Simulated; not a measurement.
# Te4W2Ag2, PBEsol: a self-consistent calculation at fixed positions

Program: an electronic-structure code (development build), plane waves with its own PAW datasets. The cell is a known structure type with other elements put in, then strained and with its atoms displaced. It was generated, and needn't be a real material.

## Input

Lengths are in Å, energies in eV and positions fractional. Keys for the starting density, mixing and convergence are left out.

```yaml
crystal:
  lattice:
    - [0.001905, 6.101907, -0.011554]
    - [6.074962, 0.001905, 0.005856]
    - [3.032693, 3.063233, -5.960543]
  atoms:
    - { symbol: Te, position: [0.33939, 0.275387, 0.784561] }
    - { symbol: Te, position: [0.616309, 0.147922, 0.199647] }
    - { symbol: Te, position: [0.845516, 0.834621, 0.808306] }
    - { symbol: Te, position: [0.114096, 0.602275, 0.247028] }
    - { symbol: W, position: [0.474676, 0.547475, 0.017088], spin: 1, spin_axis: [0.41228, 0.41643, -0.81031] }
    - { symbol: W, position: [0.239347, 0.711119, 0.474087], spin: -1, spin_axis: [0.41228, 0.41643, -0.81031] }
    - { symbol: Ag, position: [0.01069, 0.014516, 0.051452] }
    - { symbol: Ag, position: [0.708334, 0.223295, 0.480739] }
kpoints:
  mp_grid: { grid: [4, 4, 3], shift: [0.5, 0.0, 0.0] }
magnetization:
  noncollinear: true
  spin_orbit: false
scf:
  occupations: { method: gaussian, width: 0.0335 }
hamiltonian:
  pseudopotentials: { kind: paw }
  xc: pbesol
basis:
  ecutwfc: 420
```

## Result

- Free energy: -63152.3615 eV per cell, -7894.0452 eV per atom (its zero depends on the PAW datasets)
- Energy extrapolated to zero smearing: -63152.3602 eV per cell
- Valence electrons: 130
- k-points at the start of the run: 24
- Spin: spinor wavefunctions
- Total spin moment of the cell: about (-0.7, -0.7, 1.3) μB

Electrons near each atom are the smooth valence density's integral over a sphere (radii in Å: Te 1.40, W 1.40, Ag 1.40). The spheres may overlap, only waves up to 11 Å⁻¹ are summed, and the values aren't ionic charges. The spin moments are the program's own, under a smooth weight round each atom that overlaps its neighbours', so an atom can show some of a neighbour's spin and they needn't add up to the total.

| Atom | Electrons | Spin moment (x, y, z), μB |
|---|---|---|
| Te 1 | 14.55 | 0.01, 0.01, -0.01 |
| Te 2 | 14.35 | 0.00, 0.00, -0.01 |
| Te 3 | 14.34 | 0.00, 0.00, 0.00 |
| Te 4 | 14.75 | -0.01, -0.01, 0.02 |
| W 5 | 12.84 | 0.04, 0.04, -0.09 |
| W 6 | 12.25 | -0.46, -0.46, 0.90 |
| Ag 7 | 18.73 | 0.00, 0.00, 0.00 |
| Ag 8 | 18.19 | 0.00, 0.00, 0.00 |

Long-wave Fourier components of the smooth valence density, as its integral over the cell times exp(-iG·r), in electrons:

| h k l | d, Å | Re | Im |
|---|---|---|---|
| 0 0 1 | 5.958 | 11.7 | -11.1 |
| 1 0 1 | 5.439 | 6.34 | -7.65 |
| 1 0 0 | 5.423 | 2.29 | 1.74 |
| 0 1 0 | 5.416 | 7.58 | -7.96 |
| 0 1 1 | 5.408 | 8.70 | 8.76 |
| 1 1 1 | 4.306 | 3.08 | -24.8 |
| 1 -1 0 | 4.304 | -1.41 | -1.87 |
| 1 -1 1 | 3.495 | 49.4 | 39.7 |
| 1 1 2 | 3.492 | 44.4 | -38.3 |
| 1 1 0 | 3.488 | 29.2 | 42.3 |
| 1 -1 -1 | 3.482 | 41.0 | -35.3 |
| 1 0 2 | 3.334 | -0.47 | 4.64 |
| 0 1 -1 | 3.327 | 8.32 | 2.92 |
| 1 0 -1 | 3.323 | 6.25 | -0.58 |

This state isn't known to be the ground state.
